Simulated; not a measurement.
# CrO2Cu, PBE: a self-consistent calculation at fixed positions

Program: an electronic-structure code (development build), plane waves with its own PAW datasets. The cell is a known structure type with other elements put in, then strained and with its atoms displaced. It was generated, and needn't be a real material.

## Input

Lengths are in Å, energies in eV and positions fractional. Keys for the starting density, mixing and convergence are left out.

```yaml
crystal:
  lattice:
    - [2.683133, 0.019875, 0.032217]
    - [-1.324354, 2.353785, 0.01176]
    - [0.055117, -1.509298, 6.038071]
  atoms:
    - { symbol: Cr, position: [0.549892, 0.055881, 0.492866] }
    - { symbol: O, position: [0.11788, 0.190232, 0.349547] }
    - { symbol: O, position: [0.907128, 0.755741, 0.648856] }
    - { symbol: Cu, position: [0.037054, 0.004895, 0.998674] }
kpoints:
  mp_grid: { grid: [8, 8, 3], shift: [0.0, 0.5, 0.5] }
magnetization:
  spin_polarized: false
scf:
  occupations: { method: fermi_dirac }
  lower_state_search: "off"
hamiltonian:
  pseudopotentials: { kind: paw }
  xc: pbe
basis:
  ecutwfc: 420
```

## Result

- Free energy: -11135.5456 eV per cell, -2783.8864 eV per atom (its zero depends on the PAW datasets)
- Energy extrapolated to zero smearing: -11135.4917 eV per cell
- Valence electrons: 45
- k-points at the start of the run: 96
- Spin: not polarised

Electrons near each atom are the smooth valence density's integral over a sphere (radii in Å: Cr 1.40, O 0.95, Cu 1.40). The spheres may overlap, only waves up to 11 Å⁻¹ are summed, and the values aren't ionic charges.

| Atom | Electrons |
|---|---|
| Cr 1 | 16.62 |
| O 2 | 5.99 |
| O 3 | 5.89 |
| Cu 4 | 18.47 |

Long-wave Fourier components of the smooth valence density, as its integral over the cell times exp(-iG·r), in electrons:

| h k l | d, Å | Re | Im |
|---|---|---|---|
| 0 0 1 | 6.054 | -1.31 | -0.43 |
| 0 0 2 | 3.027 | 21.3 | 1.04 |
| 1 0 0 | 2.337 | 10.7 | -0.97 |
| 0 1 -1 | 2.337 | 10.3 | 3.33 |
| 0 1 0 | 2.300 | 21.2 | -2.79 |
| 1 -1 0 | 2.297 | 9.96 | -4.16 |
| 1 0 -1 | 2.256 | 19.3 | -5.62 |
| 1 -1 1 | 2.251 | 20.1 | -1.88 |
| 1 0 1 | 2.112 | 12.1 | -4.07 |
| 0 1 -2 | 2.077 | 11.7 | -4.57 |
| 1 -1 -1 | 2.058 | 12.3 | -0.91 |
| 0 0 3 | 2.018 | 10.8 | -0.54 |
| 0 1 1 | 2.002 | -0.41 | 0.79 |
| 1 -1 2 | 1.962 | -0.27 | -1.71 |

This state isn't known to be the ground state.
